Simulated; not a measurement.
# Bi2Cl4S2Cu2, PBE with spin-orbit coupling: a self-consistent calculation at fixed positions

Program: an electronic-structure code (development build), plane waves with its own PAW datasets. The cell is a crystal's, with a point defect. It was generated, and needn't be a real material.

## Input

Lengths are in Å, energies in eV and positions fractional. Keys for the starting density, mixing and convergence are left out.

```yaml
crystal:
  lattice:
    - [4.045201, 0.185508, 0.091857]
    - [1.723797, -6.187361, -0.117546]
    - [-0.198966, -0.219833, -8.339049]
  atoms:
    - { symbol: Bi, position: [0.312751, 0.395417, 0.74753] }
    - { symbol: Bi, position: [0.720302, 0.597248, 0.240866] }
    - { symbol: Cl, position: [0.373014, 0.30012, 0.44143] }
    - { symbol: Cl, position: [0.638259, 0.728613, 0.947096] }
    - { symbol: Cl, position: [0.661334, 0.696343, 0.570013] }
    - { symbol: S, position: [0.313993, 0.307648, 0.071084] }
    - { symbol: Cu, position: [0.013931, 0.002048, 0.50522] }
    - { symbol: Cu, position: [0.980837, 0.004616, 0.00272] }
    - { symbol: Cl, position: [0.960623, 0.12254, 0.739434] }
    - { symbol: S, position: [0.073783, 0.890405, 0.240445] }
kpoints:
  mp_grid: { grid: [5, 3, 2], shift: [0.5, 0.0, 0.5] }
magnetization:
  noncollinear: true
  spin_orbit: true
scf:
  occupations: { method: fermi_dirac }
hamiltonian:
  pseudopotentials: { kind: paw_fr }
  xc: pbe
total_charge: 1
basis:
  ecutwfc: 420
```

## Result

- Free energy: -44261.1029 eV per cell, -4426.1103 eV per atom (its zero depends on the PAW datasets)
- Energy extrapolated to zero smearing: -44261.0425 eV per cell
- Valence electrons: 107
- k-points at the start of the run: 15
- Spin: spinor wavefunctions, with every site's spin moment under 0.01 μB

Electrons near each atom are the smooth valence density's integral over a sphere (radii in Å: Bi 1.40, Cl 1.28, S 1.32, Cu 1.40). The spheres may overlap, only waves up to 11 Å⁻¹ are summed, and the values aren't ionic charges.

| Atom | Electrons |
|---|---|
| Bi 1 | 12.64 |
| Bi 2 | 12.63 |
| Cl 3 | 6.18 |
| Cl 4 | 6.21 |
| Cl 5 | 6.14 |
| S 6 | 5.08 |
| Cu 7 | 18.39 |
| Cu 8 | 18.55 |
| Cl 9 | 6.38 |
| S 10 | 5.42 |

Long-wave Fourier components of the smooth valence density, as its integral over the cell times exp(-iG·r), in electrons:

| h k l | d, Å | Re | Im |
|---|---|---|---|
| 0 0 1 | 8.325 | -0.36 | 1.33 |
| 0 1 0 | 6.254 | 16.8 | -0.93 |
| 0 1 1 | 5.123 | 13.1 | 3.39 |
| 0 1 -1 | 4.886 | -11.5 | 0.88 |
| 0 0 2 | 4.162 | 16.6 | -4.81 |
| 1 0 0 | 3.942 | 23.7 | 1.34 |
| 1 1 0 | 3.736 | 21.8 | -1.44 |
| 1 0 -1 | 3.644 | -9.26 | 4.33 |
| 0 1 2 | 3.546 | 38.0 | 0.94 |
| 1 0 1 | 3.486 | 10.7 | 2.86 |
| 1 1 -1 | 3.441 | 8.41 | -0.52 |
| 0 1 -2 | 3.389 | 35.3 | 1.78 |
| 1 1 1 | 3.377 | -9.90 | 2.74 |
| 0 2 0 | 3.127 | 23.5 | -1.15 |

This state isn't known to be the ground state.
